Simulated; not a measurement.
# Bi4Au2, r2SCAN: a self-consistent calculation at fixed positions

Program: an electronic-structure code (development build), plane waves with its own PAW datasets. The cell is a known structure type with other elements put in, at an estimated volume, with no exact symmetry. It was generated, and needn't be a real material.

## Input

Lengths are in Å, energies in eV and positions fractional. Keys for the starting density, mixing and convergence are left out.

```yaml
crystal:
  lattice:
    - [-0.05671401, 4.3320053, -0.02475127]
    - [6.74409981, -2.25100664, 0.11243511]
    - [1.2139704, 0.01573541, -5.61011691]
  atoms:
    - { symbol: Bi, position: [0.146089, 0.362208, 0.776588] }
    - { symbol: Bi, position: [0.735499, 0.675754, 0.285508] }
    - { symbol: Bi, position: [0.574898, 0.099862, 0.288776] }
    - { symbol: Bi, position: [0.444513, 0.896054, 0.835304] }
    - { symbol: Au, position: [0.245885, 0.428009, 0.221929] }
    - { symbol: Au, position: [0.837716, 0.555574, 0.802001] }
kpoints:
  mp_grid: { grid: [5, 3, 3], shift: [0.0, 0.5, 0.0] }
magnetization:
  spin_polarized: false
scf:
  occupations: { method: fermi_dirac, width: 0.0181 }
  lower_state_search: "off"
hamiltonian:
  pseudopotentials: { kind: paw }
  xc: r2scan
basis:
  ecutwfc: 500
```

## Result

- Free energy: -75967.4896 eV per cell, -12661.2483 eV per atom (its zero depends on the PAW datasets)
- Energy extrapolated to zero smearing: -75967.4871 eV per cell
- Valence electrons: 98
- k-points at the start of the run: 23
- Spin: not polarised

Electrons near each atom are the smooth valence density's integral over a sphere (radii in Å: Bi 1.40, Au 1.40). The spheres may overlap, only waves up to 11 Å⁻¹ are summed, and the values aren't ionic charges.

| Atom | Electrons |
|---|---|
| Bi 1 | 13.21 |
| Bi 2 | 13.01 |
| Bi 3 | 12.79 |
| Bi 4 | 12.78 |
| Au 5 | 18.14 |
| Au 6 | 18.23 |

Long-wave Fourier components of the smooth valence density, as its integral over the cell times exp(-iG·r), in electrons:

| h k l | d, Å | Re | Im |
|---|---|---|---|
| 0 1 0 | 6.583 | -24.8 | 0.32 |
| 0 0 1 | 5.627 | 10.7 | -1.86 |
| 0 1 1 | 4.766 | -10.5 | -1.54 |
| 1 -1 0 | 4.148 | -5.20 | 6.80 |
| 1 0 0 | 4.081 | -5.53 | 1.06 |
| 0 1 -1 | 3.913 | 0.89 | 4.82 |
| 1 -1 -1 | 3.425 | -11.9 | 14.7 |
| 1 0 1 | 3.422 | -0.09 | 8.42 |
| 0 2 0 | 3.292 | 15.9 | 3.56 |
| 1 -1 1 | 3.259 | 4.59 | -10.5 |
| 1 0 -1 | 3.197 | 2.12 | -16.3 |
| 1 -2 0 | 3.126 | -34.9 | -4.07 |
| 0 2 1 | 3.122 | -6.43 | 12.2 |
| 1 1 0 | 3.041 | -37.4 | -0.18 |

This state isn't known to be the ground state.
